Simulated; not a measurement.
# Pt6Al12, PBEsol: a self-consistent calculation at fixed positions

Program: an electronic-structure code (development build), plane waves with its own PAW datasets. The cell is a slab in vacuum. It was generated, and needn't be a real material.

## Input

Lengths are in Å, energies in eV and positions fractional. Keys for the starting density, mixing and convergence are left out.

```yaml
crystal:
  lattice:
    - [9.340438, 0.0, 0.0]
    - [-0.776945, -4.068877, 0.0]
    - [0.0, 0.0, 15.147261]
  atoms:
    - { symbol: Pt, position: [0.855496, 0.149091, 0.051767] }
    - { symbol: Pt, position: [0.438567, 0.424327, 0.130302] }
    - { symbol: Pt, position: [0.07386, 0.84394, 0.225936] }
    - { symbol: Pt, position: [0.690495, 0.112019, 0.315379] }
    - { symbol: Pt, position: [0.299903, 0.412623, 0.410923] }
    - { symbol: Pt, position: [0.958967, 0.743764, 0.477675] }
    - { symbol: Al, position: [0.940301, 0.655459, 0.052097] }
    - { symbol: Al, position: [0.589768, 0.041936, 0.148031] }
    - { symbol: Al, position: [0.213019, 0.433979, 0.23487] }
    - { symbol: Al, position: [0.843681, 0.625888, 0.333234] }
    - { symbol: Al, position: [0.475135, 0.96582, 0.425054] }
    - { symbol: Al, position: [0.117046, 0.353114, 0.500573] }
    - { symbol: Al, position: [0.6723, 0.63274, 0.014435] }
    - { symbol: Al, position: [0.260042, 0.902685, 0.12221] }
    - { symbol: Al, position: [0.937231, 0.191155, 0.201426] }
    - { symbol: Al, position: [0.5682, 0.615806, 0.279698] }
    - { symbol: Al, position: [0.155148, 0.870756, 0.373069] }
    - { symbol: Al, position: [0.790377, 0.14625, 0.467625] }
kpoints:
  mp_grid: { grid: [2, 5, 1], shift: [0.5, 0.5, 0.0] }
magnetization:
  spin_polarized: false
scf:
  occupations: { method: cold, width: 0.1018 }
  lower_state_search: "off"
hamiltonian:
  pseudopotentials: { kind: paw }
  xc: pbesol
basis:
  ecutwfc: 420
```

## Result

- Free energy: -80600.0341 eV per cell, -4477.7797 eV per atom (its zero depends on the PAW datasets)
- Energy extrapolated to zero smearing: -80600.0316 eV per cell
- Valence electrons: 144
- k-points at the start of the run: 5
- Spin: not polarised

Electrons near each atom are the smooth valence density's integral over a sphere (radii in Å: Pt 1.40, Al 1.40). The spheres may overlap, only waves up to 11 Å⁻¹ are summed, and the values aren't ionic charges.

| Atom | Electrons |
|---|---|
| Pt 1 | 17.38 |
| Pt 2 | 17.16 |
| Pt 3 | 17.63 |
| Pt 4 | 17.43 |
| Pt 5 | 17.27 |
| Pt 6 | 17.23 |
| Al 7 | 2.83 |
| Al 8 | 2.27 |
| Al 9 | 2.47 |
| Al 10 | 2.46 |
| Al 11 | 1.98 |
| Al 12 | 2.55 |
| Al 13 | 1.92 |
| Al 14 | 2.30 |
| Al 15 | 2.79 |
| Al 16 | 2.48 |
| Al 17 | 2.61 |
| Al 18 | 2.10 |

Long-wave Fourier components of the smooth valence density, as its integral over the cell times exp(-iG·r), in electrons:

| h k l | d, Å | Re | Im |
|---|---|---|---|
| 0 0 1 | 15.147 | -9.70 | -83.8 |
| 1 0 0 | 9.175 | 17.2 | 5.24 |
| 1 0 1 | 7.847 | -10.2 | 10.7 |
| 1 0 -1 | 7.847 | -7.39 | 13.2 |
| 0 0 2 | 7.574 | 9.82 | -0.06 |
| 1 0 2 | 5.841 | 13.0 | 6.01 |
| 1 0 -2 | 5.841 | 12.0 | 6.17 |
| 0 0 3 | 5.049 | -9.15 | -27.9 |
| 2 0 0 | 4.587 | 5.08 | 16.1 |
| 1 0 3 | 4.423 | -13.0 | 32.7 |
| 1 0 -3 | 4.423 | -4.26 | 13.5 |
| 2 0 1 | 4.390 | 2.67 | 7.51 |
| 2 0 -1 | 4.390 | 10.7 | 8.88 |
| 0 1 0 | 4.069 | 2.03 | -6.83 |

This state isn't known to be the ground state.
